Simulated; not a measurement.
# Lu2V2O8, PBE +U: a self-consistent calculation at fixed positions

Program: an electronic-structure code (development build), plane waves with its own PAW datasets. The cell matches entry 9013524 of the Crystallography Open Database, at 1.036 times its volume per atom.

## Input

Lengths are in Å, energies in eV and positions fractional. Keys for the starting density, mixing and convergence are left out.

```yaml
crystal:
  lattice:
    - [-3.56067753, 3.56067753, 3.17362646]
    - [3.56067753, -3.56067753, 3.17362646]
    - [3.56067753, 3.56067753, -3.17362646]
  atoms:
    - { symbol: Lu, position: [0.875, 0.125, 0.75] }
    - { symbol: Lu, position: [0.125, 0.875, 0.25] }
    - { symbol: V, position: [0.625, 0.375, 0.25] }
    - { symbol: V, position: [0.375, 0.625, 0.75] }
    - { symbol: O, position: [0.6403, 0.2051, 0.4352] }
    - { symbol: O, position: [0.2051, 0.2699, 0.5648] }
    - { symbol: O, position: [0.2699, 0.2051, 0.0648] }
    - { symbol: O, position: [0.2051, 0.6403, 0.9352] }
    - { symbol: O, position: [0.3597, 0.7949, 0.5648] }
    - { symbol: O, position: [0.7949, 0.3597, 0.0648] }
    - { symbol: O, position: [0.7301, 0.7949, 0.9352] }
    - { symbol: O, position: [0.7949, 0.7301, 0.4352] }
kpoints:
  mp_grid: { grid: [4, 4, 4], shift: [0.0, 0.0, 0.0] }
magnetization:
  spin_polarized: true
scf:
  occupations: { method: tetrahedron }
hamiltonian:
  pseudopotentials: { kind: paw }
  xc: pbe
  hubbard:
    projectors: all-electron-ortho-atomic
    sites: [{ species: V, l: d, u_eff: 4.58 }]
basis:
  ecutwfc: 420
```

## Result

- Free energy: -39835.0573 eV per cell, -3319.5881 eV per atom (its zero depends on the PAW datasets)
- Valence electrons: 124
- k-points at the start of the run: 13
- Spin: collinear, with every site's spin moment under 0.01 μB

Electrons near each atom are the smooth valence density's integral over a sphere (radii in Å: Lu 1.40, V 1.40, O 0.95). The spheres may overlap, only waves up to 11 Å⁻¹ are summed, and the values aren't ionic charges.

| Atom | Electrons |
|---|---|
| Lu 1 | 22.82 |
| Lu 2 | 22.82 |
| V 3 | 14.89 |
| V 4 | 14.89 |
| O 5 | 5.76 |
| O 6 | 5.76 |
| O 7 | 5.76 |
| O 8 | 5.76 |
| O 9 | 5.76 |
| O 10 | 5.76 |
| O 11 | 5.76 |
| O 12 | 5.76 |

Long-wave Fourier components of the smooth valence density, as its integral over the cell times exp(-iG·r), in electrons:

| h k l | d, Å | Re | Im |
|---|---|---|---|
| 0 1 0 | 4.738 | 12.6 | 0.00 |
| 0 1 -1 | 4.738 | -12.6 | 0.00 |
| 1 0 0 | 4.738 | 12.6 | 0.00 |
| 1 0 -1 | 4.738 | 12.6 | 0.00 |
| 1 -1 1 | 3.561 | -61.6 | 0.00 |
| 1 -1 -1 | 3.561 | 61.6 | 0.00 |
| 0 1 1 | 2.846 | 2.54 | 0.00 |
| 0 1 -2 | 2.846 | -2.54 | 0.00 |
| 1 0 1 | 2.846 | -2.54 | 0.00 |
| 1 0 -2 | 2.846 | -2.54 | 0.00 |
| 1 -2 0 | 2.846 | -2.54 | 0.00 |
| 1 -2 1 | 2.846 | -2.54 | 0.00 |
| 2 -1 0 | 2.846 | -2.54 | 0.00 |
| 2 -1 -1 | 2.846 | 2.54 | 0.00 |

This state isn't known to be the ground state.
